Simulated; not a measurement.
# ErNi2Si2, a composed functional +U: a self-consistent calculation at fixed positions

Program: an electronic-structure code (development build), plane waves with its own PAW datasets. The cell is disordered. It was generated, and needn't be a real material.

## Input

Lengths are in Å, energies in eV and positions fractional. Keys for the starting density, mixing and convergence are left out.

```yaml
crystal:
  lattice:
    - [3.560539, 0.527315, -0.135194]
    - [-0.087022, 4.816288, -0.385359]
    - [0.435943, -0.210343, 4.487274]
  atoms:
    - { symbol: Er, position: [0.469933, 0.197327, 0.763113] }
    - { symbol: Ni, position: [0.73864, 0.686864, 0.938471] }
    - { symbol: Ni, position: [0.942457, 0.486776, 0.451793] }
    - { symbol: Si, position: [0.394121, 0.752304, 0.379462] }
    - { symbol: Si, position: [0.928858, 0.064712, 0.191976] }
kpoints:
  mp_grid: { grid: [5, 4, 4], shift: [0.0, 0.5, 0.0] }
magnetization:
  spin_polarized: false
scf:
  occupations: { method: fermi_dirac, width: 0.0413 }
hamiltonian:
  pseudopotentials: { kind: paw }
  xc: { exchange: r2scan, correlation: pbesol }
  hubbard:
    projectors: all-electron-ortho-atomic
    sites:
      - { species: Er, l: f, u_eff: 3.8 }
      - { species: Ni, l: d, u_eff: 3.76 }
basis:
  ecutwfc: 500
```

## Result

- Free energy: -25085.5897 eV per cell, -5017.1179 eV per atom (its zero depends on the PAW datasets)
- Energy extrapolated to zero smearing: -25085.5829 eV per cell
- Valence electrons: 66
- k-points at the start of the run: 40
- Spin: not polarised

Electrons near each atom are the smooth valence density's integral over a sphere (radii in Å: Er 1.40, Ni 1.38, Si 1.40). The spheres may overlap, only waves up to 11 Å⁻¹ are summed, and the values aren't ionic charges.

| Atom | Electrons |
|---|---|
| Er 1 | 20.25 |
| Ni 2 | 17.95 |
| Ni 3 | 18.15 |
| Si 4 | 3.73 |
| Si 5 | 3.67 |

Eigenvalues of the Hubbard occupation matrices (for one spin):

- Er 1 4f: 0.00 0.94 0.96 0.97 0.99 1.00 1.00
- Ni 2 3d: 0.85 0.90 0.92 0.92 0.94
- Ni 3 3d: 0.86 0.88 0.91 0.92 0.94

Long-wave Fourier components of the smooth valence density, as its integral over the cell times exp(-iG·r), in electrons:

| h k l | d, Å | Re | Im |
|---|---|---|---|
| 0 1 0 | 4.747 | -14.0 | -2.28 |
| 0 0 1 | 4.466 | 0.18 | 15.3 |
| 1 0 0 | 3.562 | -2.85 | 16.6 |
| 0 1 -1 | 3.498 | -0.42 | 5.05 |
| 1 1 0 | 3.061 | -30.3 | -0.33 |
| 0 1 1 | 3.053 | 18.1 | 16.8 |
| 1 0 1 | 2.884 | -14.2 | -10.0 |
| 1 0 -1 | 2.695 | -11.9 | 25.4 |
| 1 -1 0 | 2.676 | -2.07 | -19.8 |
| 1 1 -1 | 2.558 | 10.9 | 9.32 |
| 1 1 1 | 2.492 | -10.9 | -6.67 |
| 1 -1 1 | 2.438 | 35.5 | 4.48 |
| 0 2 0 | 2.373 | -6.36 | -14.3 |
| 0 0 2 | 2.233 | 6.25 | 16.6 |

This state isn't known to be the ground state.
